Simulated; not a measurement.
# Sn4Se16Cu8Zn4, a composed functional: a self-consistent calculation at fixed positions

Program: an electronic-structure code (development build), plane waves with its own PAW datasets. The cell is a slab in vacuum. It was generated, and needn't be a real material.

## Input

Lengths are in Å, energies in eV and positions fractional. Keys for the starting density, mixing and convergence are left out.

```yaml
crystal:
  lattice:
    - [6.895285, 0.0, 0.0]
    - [2.245544, -5.315073, 0.0]
    - [0.0, 0.0, 36.84474819]
  atoms:
    - { symbol: Sn, position: [0.277971, 0.345926, 0.31377648] }
    - { symbol: Sn, position: [0.710498, 0.113504, 0.45513835] }
    - { symbol: Sn, position: [0.121075, 0.883233, 0.59473568] }
    - { symbol: Sn, position: [0.54287, 0.657296, 0.73674113] }
    - { symbol: Se, position: [0.600865, 0.442146, 0.33399928] }
    - { symbol: Se, position: [0.019696, 0.21171, 0.47572035] }
    - { symbol: Se, position: [0.44229, 0.996181, 0.61380287] }
    - { symbol: Se, position: [0.84835, 0.755219, 0.75391145] }
    - { symbol: Se, position: [0.96079, 0.770505, 0.29546788] }
    - { symbol: Se, position: [0.385117, 0.539694, 0.43635002] }
    - { symbol: Se, position: [0.801651, 0.31084, 0.57736292] }
    - { symbol: Se, position: [0.234239, 0.064319, 0.71694923] }
    - { symbol: Se, position: [0.390848, 0.04499, 0.26135648] }
    - { symbol: Se, position: [0.797471, 0.825611, 0.40084905] }
    - { symbol: Se, position: [0.215489, 0.586781, 0.54098441] }
    - { symbol: Se, position: [0.630157, 0.365154, 0.680681] }
    - { symbol: Se, position: [0.769368, 0.358391, 0.23069774] }
    - { symbol: Se, position: [0.192042, 0.133963, 0.37012886] }
    - { symbol: Se, position: [0.604617, 0.901894, 0.50888647] }
    - { symbol: Se, position: [0.025184, 0.670351, 0.64915259] }
    - { symbol: Cu, position: [0.880145, 0.040089, 0.3485031], spin: 1.0 }
    - { symbol: Cu, position: [0.313962, 0.816526, 0.48924581], spin: 1.0 }
    - { symbol: Cu, position: [0.728754, 0.572939, 0.63184915], spin: 1.0 }
    - { symbol: Cu, position: [0.151387, 0.340691, 0.76930226], spin: 1.0 }
    - { symbol: Cu, position: [0.690493, 0.648233, 0.27989431], spin: 1.0 }
    - { symbol: Cu, position: [0.102602, 0.423414, 0.41806742], spin: 1.0 }
    - { symbol: Cu, position: [0.519516, 0.175961, 0.55785145], spin: 1.0 }
    - { symbol: Cu, position: [0.938397, 0.975951, 0.70016884], spin: 1.0 }
    - { symbol: Zn, position: [0.077366, 0.963576, 0.24412945] }
    - { symbol: Zn, position: [0.496497, 0.73323, 0.38526603] }
    - { symbol: Zn, position: [0.920123, 0.504394, 0.52668461] }
    - { symbol: Zn, position: [0.329405, 0.273593, 0.66548633] }
kpoints:
  mp_grid: { grid: [3, 4, 1], shift: [0.5, 0.5, 0.0] }
magnetization:
  spin_polarized: true
scf:
  occupations: { method: fermi_dirac }
hamiltonian:
  pseudopotentials: { kind: paw }
  xc: { exchange: { rpw86: 0.28, pbe: 0.72 }, correlation: pbe }
efield:
  axis: 3
  dipole_correction: true
basis:
  ecutwfc: 420
```

## Result

- Free energy: -178189.3729 eV per cell, -5568.4179 eV per atom (its zero depends on the PAW datasets)
- Energy extrapolated to zero smearing: -178189.2043 eV per cell
- Valence electrons: 512
- k-points at the start of the run: 6
- Spin: collinear

Electrons near each atom are the smooth valence density's integral over a sphere (radii in Å: Sn 1.40, Se 1.40, Cu 1.40, Zn 1.40). The spheres may overlap, only waves up to 11 Å⁻¹ are summed, and the values aren't ionic charges. The spin moments are the program's own, from other spheres that don't overlap.

| Atom | Electrons | Spin moment, μB |
|---|---|---|
| Sn 1 | 12.24 | 0.00 |
| Sn 2 | 12.26 | 0.00 |
| Sn 3 | 12.24 | 0.00 |
| Sn 4 | 12.26 | 0.00 |
| Se 5 | 15.09 | 0.01 |
| Se 6 | 15.11 | 0.00 |
| Se 7 | 15.08 | 0.00 |
| Se 8 | 15.02 | 0.00 |
| Se 9 | 15.11 | 0.02 |
| Se 10 | 15.09 | 0.00 |
| Se 11 | 15.08 | 0.00 |
| Se 12 | 15.11 | 0.00 |
| Se 13 | 15.02 | 0.02 |
| Se 14 | 15.13 | 0.00 |
| Se 15 | 15.14 | 0.00 |
| Se 16 | 15.13 | 0.00 |
| Se 17 | 14.85 | 0.18 |
| Se 18 | 15.11 | 0.00 |
| Se 19 | 15.15 | 0.00 |
| Se 20 | 15.10 | 0.00 |
| Cu 21 | 18.50 | 0.01 |
| Cu 22 | 18.56 | 0.00 |
| Cu 23 | 18.53 | 0.00 |
| Cu 24 | 18.14 | 0.00 |
| Cu 25 | 18.57 | 0.09 |
| Cu 26 | 18.52 | 0.00 |
| Cu 27 | 18.57 | 0.00 |
| Cu 28 | 18.46 | 0.00 |
| Zn 29 | 11.10 | 0.00 |
| Zn 30 | 11.34 | 0.00 |
| Zn 31 | 11.37 | 0.00 |
| Zn 32 | 11.36 | 0.00 |

Long-wave Fourier components of the smooth valence density, as its integral over the cell times exp(-iG·r), in electrons:

| h k l | d, Å | Re | Im |
|---|---|---|---|
| 0 0 1 | 36.845 | -285 | 1.69 |
| 0 0 2 | 18.422 | -54.2 | 0.90 |
| 0 0 3 | 12.282 | 80.0 | -1.41 |
| 0 0 4 | 9.211 | 49.6 | -1.81 |
| 0 0 5 | 7.369 | -33.5 | 1.23 |
| 1 0 0 | 6.352 | 18.3 | 14.4 |
| 1 0 1 | 6.259 | 18.3 | 5.56 |
| 1 0 -1 | 6.259 | -11.0 | -5.68 |
| 0 0 6 | 6.141 | -39.1 | -0.19 |
| 1 0 2 | 6.005 | -13.3 | -9.61 |
| 1 0 -2 | 6.005 | -36.3 | -35.4 |
| 1 0 3 | 5.642 | -21.9 | -1.16 |
| 1 0 -3 | 5.642 | 36.4 | 52.0 |
| 0 1 0 | 5.315 | 3.81 | -0.52 |

This state isn't known to be the ground state.
